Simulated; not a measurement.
# Ga2Na2Sb4K4, r2SCAN: a self-consistent calculation at fixed positions

Program: an electronic-structure code (development build), plane waves with its own PAW datasets. The cell is a known structure type with other elements put in, at an estimated volume, with no exact symmetry. It was generated, and needn't be a real material.

## Input

Lengths are in Å, energies in eV and positions fractional. Keys for the starting density, mixing and convergence are left out.

```yaml
crystal:
  lattice:
    - [-0.12711655, 0.15497886, 6.75198239]
    - [7.21668269, 0.00342922, -0.13132674]
    - [3.67565675, 7.83400095, -3.26624053]
  atoms:
    - { symbol: Ga, position: [0.765274, 0.47579, 0.022006] }
    - { symbol: Ga, position: [0.221494, 0.500004, 0.00904] }
    - { symbol: Na, position: [0.260402, 0.985546, 0.016166] }
    - { symbol: Na, position: [0.771331, 0.996765, 0.989637] }
    - { symbol: Sb, position: [0.606554, 0.616824, 0.184073] }
    - { symbol: Sb, position: [0.417373, 0.378067, 0.809508] }
    - { symbol: Sb, position: [0.897568, 0.786938, 0.817046] }
    - { symbol: Sb, position: [0.067282, 0.21952, 0.151096] }
    - { symbol: K, position: [0.826516, 0.446176, 0.641255] }
    - { symbol: K, position: [0.195916, 0.587419, 0.363628] }
    - { symbol: K, position: [0.68114, 0.077677, 0.345068] }
    - { symbol: K, position: [0.338002, 0.925337, 0.640338] }
kpoints:
  mp_grid: { grid: [3, 3, 3], shift: [0.5, 0.0, 0.0] }
magnetization:
  spin_polarized: false
scf:
  occupations: { method: gaussian, width: 0.1462 }
  lower_state_search: "off"
hamiltonian:
  pseudopotentials: { kind: paw }
  xc: r2scan
basis:
  ecutwfc: 500
```

## Result

- Free energy: -42729.4841 eV per cell, -3560.7903 eV per atom (its zero depends on the PAW datasets)
- Energy extrapolated to zero smearing: -42729.4841 eV per cell
- Valence electrons: 140
- k-points at the start of the run: 14
- Spin: not polarised

Electrons near each atom are the smooth valence density's integral over a sphere (radii in Å: Ga 1.40, Na 1.40, Sb 1.40, K 1.40). The spheres may overlap, only waves up to 11 Å⁻¹ are summed, and the values aren't ionic charges.

| Atom | Electrons |
|---|---|
| Ga 1 | 12.19 |
| Ga 2 | 12.10 |
| Na 3 | 8.31 |
| Na 4 | 8.37 |
| Sb 5 | 13.21 |
| Sb 6 | 13.16 |
| Sb 7 | 13.28 |
| Sb 8 | 13.44 |
| K 9 | 7.84 |
| K 10 | 7.83 |
| K 11 | 7.82 |
| K 12 | 7.81 |

Long-wave Fourier components of the smooth valence density, as the integral over the cell of the density times exp(-iG·r), in electrons:

| h k l | d, Å | Re | Im |
|---|---|---|---|
| 0 0 1 | 7.904 | 45.5 | -1.23 |
| 0 1 1 | 6.568 | -17.6 | -2.28 |
| 0 1 0 | 6.557 | -21.3 | -0.01 |
| 1 0 0 | 6.306 | 3.37 | 4.27 |
| 1 0 -1 | 6.104 | 5.43 | 2.75 |
| 1 -1 -1 | 5.020 | -3.83 | -1.32 |
| 1 1 0 | 4.837 | -2.15 | -1.26 |
| 1 -1 0 | 4.300 | 13.2 | 0.29 |
| 0 1 2 | 4.259 | -5.35 | 0.94 |
| 0 1 -1 | 4.250 | -3.60 | -5.22 |
| 1 0 1 | 4.246 | 7.75 | 0.41 |
| 1 1 1 | 4.190 | -23.0 | -5.51 |
| 1 -1 -2 | 4.177 | -20.8 | 2.40 |
| 1 1 -1 | 4.065 | 18.9 | 0.73 |

This state isn't known to be the ground state.
